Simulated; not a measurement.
# Ru2Sn7Pr3, PBE: a self-consistent calculation at fixed positions

Program: an electronic-structure code (development build), plane waves with its own PAW datasets. The cell is a crystal's, with a point defect. It was generated, and needn't be a real material.

## Input

Lengths are in Å, energies in eV and positions fractional. Keys for the starting density, mixing and convergence are left out.

```yaml
crystal:
  lattice:
    - [4.697613, -0.012473, -0.123211]
    - [2.386115, -13.312356, -0.179008]
    - [0.123211, -0.039249, -4.609119]
  atoms:
    - { symbol: Ru, position: [0.111203, 0.812187, 0.505246] }
    - { symbol: Sn, position: [0.916905, 0.180527, 0.494116] }
    - { symbol: Sn, position: [0.946398, 0.002417, 0.953419] }
    - { symbol: Pr, position: [0.516569, 0.999642, 0.488916] }
    - { symbol: Pr, position: [0.215504, 0.628876, 0.981195] }
    - { symbol: Pr, position: [0.823296, 0.394421, 0.000258] }
    - { symbol: Sn, position: [0.398402, 0.247324, 0.524423] }
    - { symbol: Ru, position: [0.615274, 0.751458, 0.540017] }
    - { symbol: Sn, position: [0.398367, 0.188438, 0.010451] }
    - { symbol: Sn, position: [0.59066, 0.8116, 0.987818] }
    - { symbol: Sn, position: [0.313975, 0.437249, 0.495672] }
    - { symbol: Sn, position: [0.720532, 0.568096, 0.514159] }
kpoints:
  mp_grid: { grid: [4, 2, 4], shift: [0.5, 0.5, 0.0] }
magnetization:
  spin_polarized: false
scf:
  occupations: { method: fermi_dirac }
  lower_state_search: "off"
hamiltonian:
  pseudopotentials: { kind: paw }
  xc: pbe
basis:
  ecutwfc: 420
```

## Result

- Free energy: -74725.2563 eV per cell, -6227.1047 eV per atom (its zero depends on the PAW datasets)
- Energy extrapolated to zero smearing: -74724.5359 eV per cell
- Valence electrons: 169
- k-points at the start of the run: 16
- Spin: not polarised

Electrons near each atom are the smooth valence density's integral over a sphere (radii in Å: Ru 1.40, Sn 1.40, Pr 1.40). The spheres may overlap, only waves up to 11 Å⁻¹ are summed, and the values aren't ionic charges.

| Atom | Electrons |
|---|---|
| Ru 1 | 14.99 |
| Sn 2 | 12.57 |
| Sn 3 | 12.25 |
| Pr 4 | 10.49 |
| Pr 5 | 10.39 |
| Pr 6 | 10.45 |
| Sn 7 | 13.04 |
| Ru 8 | 15.68 |
| Sn 9 | 12.65 |
| Sn 10 | 12.61 |
| Sn 11 | 12.51 |
| Sn 12 | 12.52 |

Long-wave Fourier components of the smooth valence density, as its integral over the cell times exp(-iG·r), in electrons:

| h k l | d, Å | Re | Im |
|---|---|---|---|
| 0 1 0 | 13.305 | 5.06 | 5.79 |
| 0 2 0 | 6.652 | -20.4 | -0.65 |
| 1 1 0 | 4.625 | -7.36 | 1.42 |
| 1 0 0 | 4.617 | -15.9 | 3.11 |
| 0 0 1 | 4.604 | -27.6 | 9.20 |
| 0 3 0 | 4.435 | -20.2 | -6.47 |
| 0 1 1 | 4.374 | 2.20 | -2.10 |
| 0 1 -1 | 4.328 | 11.9 | -4.60 |
| 1 2 0 | 4.156 | 16.0 | 6.65 |
| 1 -1 0 | 4.140 | 14.6 | 3.51 |
| 0 2 1 | 3.816 | 11.9 | -2.52 |
| 0 2 -1 | 3.756 | 11.2 | 1.28 |
| 1 3 0 | 3.528 | 11.6 | 3.76 |
| 1 -2 0 | 3.511 | 12.9 | 6.65 |

This state isn't known to be the ground state.
